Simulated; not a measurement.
# Cs4Ga2As4, PBE: a self-consistent calculation at fixed positions

Program: an electronic-structure code (development build), plane waves with its own PAW datasets. The cell is a known structure type with other elements put in, at an estimated volume. It was generated, and needn't be a real material.

## Input

Lengths are in Å, energies in eV and positions fractional. Keys for the starting density, mixing and convergence are left out.

```yaml
crystal:
  lattice:
    - [0.0, 0.0, 6.894916]
    - [7.267279, -3.8342, 3.447458]
    - [7.267279, 3.8342, -3.447458]
  atoms:
    - { symbol: Cs, position: [0.34, 0.0129, 0.6929] }
    - { symbol: Cs, position: [0.66, 0.9871, 0.3071] }
    - { symbol: Cs, position: [0.16, 0.6929, 0.0129] }
    - { symbol: Cs, position: [0.84, 0.3071, 0.9871] }
    - { symbol: Ga, position: [0.25, 0.5, 0.5] }
    - { symbol: Ga, position: [0.75, 0.5, 0.5] }
    - { symbol: As, position: [0.3252, 0.773, 0.4234] }
    - { symbol: As, position: [0.6748, 0.227, 0.5766] }
    - { symbol: As, position: [0.1748, 0.4234, 0.773] }
    - { symbol: As, position: [0.8252, 0.5766, 0.227] }
kpoints:
  mp_grid: { grid: [4, 3, 3], shift: [0.5, 0.5, 0.5] }
magnetization:
  spin_polarized: false
scf:
  occupations: { method: fermi_dirac }
  lower_state_search: "off"
hamiltonian:
  pseudopotentials: { kind: paw }
  xc: pbe
basis:
  ecutwfc: 420
```

## Result

- Free energy: -49677.5782 eV per cell, -4967.7578 eV per atom (its zero depends on the PAW datasets)
- Energy extrapolated to zero smearing: -49677.4255 eV per cell
- Valence electrons: 122
- k-points at the start of the run: 12
- Spin: not polarised

Electrons near each atom are the smooth valence density's integral over a sphere (radii in Å: Cs 1.40, Ga 1.40, As 1.40). The spheres may overlap, only waves up to 11 Å⁻¹ are summed, and the values aren't ionic charges.

| Atom | Electrons |
|---|---|
| Cs 1 | 6.69 |
| Cs 2 | 6.69 |
| Cs 3 | 6.69 |
| Cs 4 | 6.69 |
| Ga 5 | 11.93 |
| Ga 6 | 11.93 |
| As 7 | 13.94 |
| As 8 | 13.94 |
| As 9 | 13.94 |
| As 10 | 13.94 |

Long-wave Fourier components of the smooth valence density, as its integral over the cell times exp(-iG·r), in electrons:

| h k l | d, Å | Re | Im |
|---|---|---|---|
| 0 1 1 | 7.267 | 34.7 | 0.00 |
| 0 0 1 | 6.782 | -35.4 | 0.00 |
| 0 1 0 | 6.782 | -35.4 | 0.00 |
| 1 0 -2 | 4.189 | -24.7 | 0.00 |
| 1 1 1 | 4.189 | -24.7 | 0.00 |
| 1 2 0 | 4.189 | 24.7 | 0.00 |
| 1 -1 -1 | 4.189 | 24.7 | 0.00 |
| 0 1 2 | 4.096 | -24.2 | 0.00 |
| 0 2 1 | 4.096 | -24.2 | 0.00 |
| 0 1 -1 | 3.834 | -14.5 | 0.00 |
| 0 2 2 | 3.634 | -29.5 | 0.00 |
| 2 1 -1 | 3.447 | 40.0 | 0.00 |
| 0 0 2 | 3.391 | 12.4 | 0.00 |
| 0 2 0 | 3.391 | 12.4 | 0.00 |

This state isn't known to be the ground state.
